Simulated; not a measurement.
# Mg2Cr4O8, PBE: a self-consistent calculation at fixed positions

Program: an electronic-structure code (development build), plane waves with its own PAW datasets. The cell is strained, with displaced atoms. It was generated, and needn't be a real material.

## Input

Lengths are in Å, energies in eV and positions fractional. Keys for the starting density, mixing and convergence are left out.

```yaml
crystal:
  lattice:
    - [-0.020728, 4.191734, 4.224554]
    - [4.036942, 0.051768, 4.152058]
    - [4.139463, 4.221758, -0.050752]
  atoms:
    - { symbol: Mg, position: [0.06061, 0.176309, 0.111551] }
    - { symbol: Mg, position: [0.850154, 0.877908, 0.857556] }
    - { symbol: Cr, position: [0.53383, 0.557086, 0.438977] }
    - { symbol: Cr, position: [0.951858, 0.503525, 0.50555] }
    - { symbol: Cr, position: [0.49732, 0.511096, 0.009527] }
    - { symbol: Cr, position: [0.527781, 0.970467, 0.487658] }
    - { symbol: O, position: [0.299749, 0.228782, 0.291147] }
    - { symbol: O, position: [0.289284, 0.772381, 0.753521] }
    - { symbol: O, position: [0.220134, 0.257307, 0.734363] }
    - { symbol: O, position: [0.783819, 0.256654, 0.68692] }
    - { symbol: O, position: [0.736118, 0.279259, 0.254309] }
    - { symbol: O, position: [0.686017, 0.761556, 0.765866] }
    - { symbol: O, position: [0.301198, 0.709659, 0.270867] }
    - { symbol: O, position: [0.748363, 0.754496, 0.301852] }
kpoints:
  mp_grid: { grid: [4, 4, 4], shift: [0.5, 0.0, 0.0] }
magnetization:
  spin_polarized: false
scf:
  occupations: { method: fermi_dirac }
  lower_state_search: "off"
hamiltonian:
  pseudopotentials: { kind: paw }
  xc: pbe
basis:
  ecutwfc: 420
```

## Result

- Free energy: -21898.1620 eV per cell, -1564.1544 eV per atom (its zero depends on the PAW datasets)
- Energy extrapolated to zero smearing: -21897.9239 eV per cell
- Valence electrons: 124
- k-points at the start of the run: 32
- Spin: not polarised

Electrons near each atom are the smooth valence density's integral over a sphere (radii in Å: Mg 1.40, Cr 1.40, O 0.95). The spheres may overlap, only waves up to 11 Å⁻¹ are summed, and the values aren't ionic charges.

| Atom | Electrons |
|---|---|
| Mg 1 | 10.75 |
| Mg 2 | 9.98 |
| Cr 3 | 14.93 |
| Cr 4 | 14.79 |
| Cr 5 | 14.25 |
| Cr 6 | 15.54 |
| O 7 | 5.73 |
| O 8 | 5.71 |
| O 9 | 5.67 |
| O 10 | 5.79 |
| O 11 | 5.90 |
| O 12 | 5.85 |
| O 13 | 5.79 |
| O 14 | 6.10 |

Long-wave Fourier components of the smooth valence density, as its integral over the cell times exp(-iG·r), in electrons:

| h k l | d, Å | Re | Im |
|---|---|---|---|
| 0 0 1 | 4.879 | -16.8 | -4.20 |
| 1 0 0 | 4.831 | -15.9 | 11.5 |
| 1 1 1 | 4.799 | 17.2 | 1.17 |
| 0 1 0 | 4.720 | -13.6 | 5.24 |
| 1 1 0 | 4.212 | -1.93 | -15.5 |
| 1 0 1 | 4.180 | 2.94 | 0.40 |
| 0 1 1 | 4.097 | -2.47 | 2.74 |
| 1 0 -1 | 2.981 | 11.2 | -11.8 |
| 2 1 1 | 2.975 | -16.1 | -4.93 |
| 0 1 -1 | 2.959 | 11.6 | -10.7 |
| 1 1 2 | 2.955 | -14.2 | -9.46 |
| 1 -1 0 | 2.897 | 13.0 | 12.1 |
| 1 2 1 | 2.894 | -14.2 | 1.35 |
| 1 1 -1 | 2.554 | 25.0 | 10.0 |

This state isn't known to be the ground state.
